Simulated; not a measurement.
# Si4Ho2, PBE +U: a self-consistent calculation at fixed positions

Program: an electronic-structure code (development build), plane waves with its own PAW datasets. The cell matches entry 1538812 of the Crystallography Open Database, at 0.991 times its volume per atom.

## Input

Lengths are in Å, energies in eV and positions fractional. Keys for the starting density, mixing and convergence are left out.

```yaml
crystal:
  lattice:
    - [7.60979271, 0.0, 0.0]
    - [-1.90244818, 3.29513397, 0.0]
    - [0.0, 0.0, 4.09504962]
  atoms:
    - { symbol: Si, position: [0.16665, 0.6667, 0.5] }
    - { symbol: Si, position: [0.66665, 0.6667, 0.5] }
    - { symbol: Si, position: [0.3333, 0.3333, 0.5] }
    - { symbol: Si, position: [0.8333, 0.3333, 0.5] }
    - { symbol: Ho, position: [0.0, 0.0, 0.0], spin: 4.0 }
    - { symbol: Ho, position: [0.5, 0.0, 0.0], spin: 4.0 }
kpoints:
  mp_grid: { grid: [3, 6, 5], shift: [0.5, 0.0, 0.5] }
magnetization:
  spin_polarized: true
scf:
  occupations: { method: fermi_dirac, width: 0.0144 }
hamiltonian:
  pseudopotentials: { kind: paw }
  xc: pbe
  hubbard:
    projectors: all-electron-ortho-atomic
    sites: [{ species: Ho, l: f, u_eff: 6.21 }]
basis:
  ecutwfc: 420
```

## Result

- Free energy: -25182.6657 eV per cell, -4197.1109 eV per atom (its zero depends on the PAW datasets)
- Energy extrapolated to zero smearing: -25182.6640 eV per cell
- Valence electrons: 58
- k-points at the start of the run: 46 (the crystal's symmetry wasn't imposed)
- Spin: collinear
- Total spin moment of the cell: about 7.7 μB

Electrons near each atom are the smooth valence density's integral over a sphere (radii in Å: Si 1.40, Ho 1.40). The spheres may overlap, only waves up to 11 Å⁻¹ are summed, and the values aren't ionic charges. The spin moments are the program's own, from other spheres that don't overlap.

| Atom | Electrons | Spin moment, μB |
|---|---|---|
| Si 1 | 4.02 | -0.03 |
| Si 2 | 4.02 | -0.03 |
| Si 3 | 4.02 | -0.03 |
| Si 4 | 4.02 | -0.03 |
| Ho 5 | 18.93 | 3.98 |
| Ho 6 | 18.93 | 3.98 |

Long-wave Fourier components of the smooth valence density, as its integral over the cell times exp(-iG·r), in electrons:

| h k l | d, Å | Re | Im |
|---|---|---|---|
| 0 0 1 | 4.095 | 23.8 | 0.00 |
| 2 -1 0 | 3.295 | 25.7 | 0.00 |
| 2 0 0 | 3.295 | 25.7 | 0.00 |
| 0 1 0 | 3.295 | 25.7 | 0.00 |
| 2 -1 1 | 2.567 | 25.0 | 0.00 |
| 2 -1 -1 | 2.567 | 25.0 | 0.00 |
| 2 0 1 | 2.567 | 25.0 | 0.00 |
| 2 0 -1 | 2.567 | 25.0 | 0.00 |
| 0 1 1 | 2.567 | 25.0 | 0.00 |
| 0 1 -1 | 2.567 | 25.0 | 0.00 |
| 0 0 2 | 2.047 | 19.2 | 0.00 |
| 4 -1 0 | 1.902 | 17.1 | 0.00 |
| 2 -2 0 | 1.902 | 17.0 | 0.00 |
| 2 1 0 | 1.902 | 17.1 | 0.00 |

This state isn't known to be the ground state. An open f shell has many self-consistent states, and a run often ends in a higher one.
